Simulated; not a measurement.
# K2ScF6NaO, r2SCAN: a self-consistent calculation at fixed positions

Program: an electronic-structure code (development build), plane waves with its own PAW datasets. The cell is a crystal's, with a point defect. It was generated, and needn't be a real material.

## Input

Lengths are in Å, energies in eV and positions fractional. Keys for the starting density, mixing and convergence are left out.

```yaml
crystal:
  lattice:
    - [0.110834, 4.008133, 4.395217]
    - [4.40247, 0.005101, 4.50095]
    - [4.459948, 4.171344, -0.052377]
  atoms:
    - { symbol: K, position: [0.256422, 0.257069, 0.242546] }
    - { symbol: K, position: [0.75194, 0.755054, 0.752514] }
    - { symbol: Sc, position: [0.995444, 0.003733, 0.000946] }
    - { symbol: F, position: [0.77831, 0.227602, 0.224625] }
    - { symbol: F, position: [0.240449, 0.770342, 0.236101] }
    - { symbol: F, position: [0.207918, 0.76762, 0.787138] }
    - { symbol: F, position: [0.759894, 0.236053, 0.760195] }
    - { symbol: F, position: [0.229491, 0.238819, 0.76989] }
    - { symbol: F, position: [0.759251, 0.783041, 0.248738] }
    - { symbol: Na, position: [0.501457, 0.519565, 0.488456] }
    - { symbol: O, position: [0.907513, 0.632891, 0.093773] }
kpoints:
  mp_grid: { grid: [4, 4, 4], shift: [0.5, 0.0, 0.0] }
magnetization:
  spin_polarized: false
scf:
  occupations: { method: fermi_dirac, width: 0.028 }
  lower_state_search: "off"
hamiltonian:
  pseudopotentials: { kind: paw }
  xc: r2scan
total_charge: -2
basis:
  ecutwfc: 500
```

## Result

- Free energy: -12132.9364 eV per cell, -1102.9942 eV per atom (its zero depends on the PAW datasets)
- Energy extrapolated to zero smearing: -12132.9223 eV per cell
- Valence electrons: 88
- k-points at the start of the run: 32
- Spin: not polarised

Electrons near each atom are the smooth valence density's integral over a sphere (radii in Å: K 1.40, Sc 1.40, F 0.96, Na 1.40, O 0.95). The spheres may overlap, only waves up to 11 Å⁻¹ are summed, and the values aren't ionic charges.

| Atom | Electrons |
|---|---|
| K 1 | 8.02 |
| K 2 | 8.00 |
| Sc 3 | 10.62 |
| F 4 | 6.79 |
| F 5 | 6.80 |
| F 6 | 6.81 |
| F 7 | 6.80 |
| F 8 | 6.76 |
| F 9 | 7.05 |
| Na 10 | 8.55 |
| O 11 | 6.04 |

Long-wave Fourier components of the smooth valence density, as its integral over the cell times exp(-iG·r), in electrons:

| h k l | d, Å | Re | Im |
|---|---|---|---|
| 0 0 1 | 5.079 | 10.3 | -3.65 |
| 1 1 1 | 4.992 | 0.79 | 4.29 |
| 0 1 0 | 4.979 | 1.86 | 4.59 |
| 1 0 0 | 4.819 | 9.88 | 3.32 |
| 1 1 0 | 4.472 | 10.3 | 2.05 |
| 0 1 1 | 4.373 | 14.6 | 3.49 |
| 1 0 1 | 4.083 | 20.3 | 0.41 |
| 1 2 1 | 3.147 | 13.2 | -5.94 |
| 1 0 -1 | 3.106 | 15.6 | 1.41 |
| 0 1 -1 | 3.073 | 8.27 | 0.10 |
| 1 1 2 | 3.046 | 11.6 | 2.68 |
| 2 1 1 | 2.961 | 7.96 | 1.45 |
| 1 -1 0 | 2.926 | 11.4 | -2.52 |
| 1 1 -1 | 2.698 | -3.56 | 0.37 |

This state isn't known to be the ground state.
